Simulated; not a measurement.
# Li2P2H4O4, r2SCAN: a self-consistent calculation at fixed positions

Program: an electronic-structure code (development build), plane waves with its own PAW datasets. The cell is disordered. It was generated, and needn't be a real material.

## Input

Lengths are in Å, energies in eV and positions fractional. Keys for the starting density, mixing and convergence are left out.

```yaml
crystal:
  lattice:
    - [5.831265, -0.589175, 1.341104]
    - [-0.612329, 5.62797, 0.134554]
    - [-0.725716, 0.106211, 4.665745]
  atoms:
    - { symbol: Li, position: [0.744374, 0.147903, 0.230989] }
    - { symbol: Li, position: [0.502582, 0.759944, 0.757773] }
    - { symbol: P, position: [0.321247, 0.345861, 0.439055] }
    - { symbol: P, position: [0.996444, 0.93519, 0.656699] }
    - { symbol: H, position: [0.241153, 0.631101, 0.155622] }
    - { symbol: H, position: [0.125128, 0.634549, 0.477163] }
    - { symbol: H, position: [0.967707, 0.370474, 0.549862] }
    - { symbol: H, position: [0.818457, 0.559213, 0.646024] }
    - { symbol: O, position: [0.596272, 0.236244, 0.744163] }
    - { symbol: O, position: [0.316998, 0.926097, 0.312069] }
    - { symbol: O, position: [0.039544, 0.481427, 0.904483] }
    - { symbol: O, position: [0.168283, 0.156922, 0.031678] }
kpoints:
  mp_grid: { grid: [3, 3, 4], shift: [0.0, 0.0, 0.5] }
magnetization:
  spin_polarized: false
scf:
  occupations: { method: cold, width: 0.0381 }
  lower_state_search: "off"
hamiltonian:
  pseudopotentials: { kind: paw }
  xc: r2scan
basis:
  ecutwfc: 500
```

## Result

- Free energy: -4246.6894 eV per cell, -353.8908 eV per atom (its zero depends on the PAW datasets)
- Energy extrapolated to zero smearing: -4246.6887 eV per cell
- Valence electrons: 44
- k-points at the start of the run: 18
- Spin: not polarised

Electrons near each atom are the smooth valence density's integral over a sphere (radii in Å: Li 1.40, P 1.39, H 0.66, O 0.95). The spheres may overlap, only waves up to 11 Å⁻¹ are summed, and the values aren't ionic charges.

| Atom | Electrons |
|---|---|
| Li 1 | 2.29 |
| Li 2 | 2.26 |
| P 3 | 3.78 |
| P 4 | 3.81 |
| H 5 | 0.43 |
| H 6 | 0.45 |
| H 7 | 0.45 |
| H 8 | 0.44 |
| O 9 | 5.33 |
| O 10 | 5.33 |
| O 11 | 5.29 |
| O 12 | 5.26 |

Long-wave Fourier components of the smooth valence density, as its integral over the cell times exp(-iG·r), in electrons:

| h k l | d, Å | Re | Im |
|---|---|---|---|
| 1 0 0 | 5.874 | 2.74 | -9.43 |
| 0 1 0 | 5.535 | 3.32 | -8.59 |
| 0 0 1 | 4.697 | 1.62 | 3.99 |
| 1 -1 0 | 4.509 | -5.47 | -3.20 |
| 1 0 1 | 3.827 | -1.79 | -1.08 |
| 0 1 1 | 3.727 | 0.02 | -9.79 |
| 1 1 0 | 3.675 | -2.37 | -1.88 |
| 1 0 -1 | 3.528 | 12.5 | -2.52 |
| 0 1 -1 | 3.452 | -3.93 | 1.91 |
| 1 -1 1 | 3.254 | 0.88 | 2.17 |
| 1 -1 -1 | 3.252 | -0.24 | 3.22 |
| 1 1 1 | 3.052 | -10.3 | -3.94 |
| 2 0 0 | 2.937 | 0.52 | -5.46 |
| 2 -1 0 | 2.843 | 1.46 | -0.36 |

This state isn't known to be the ground state.
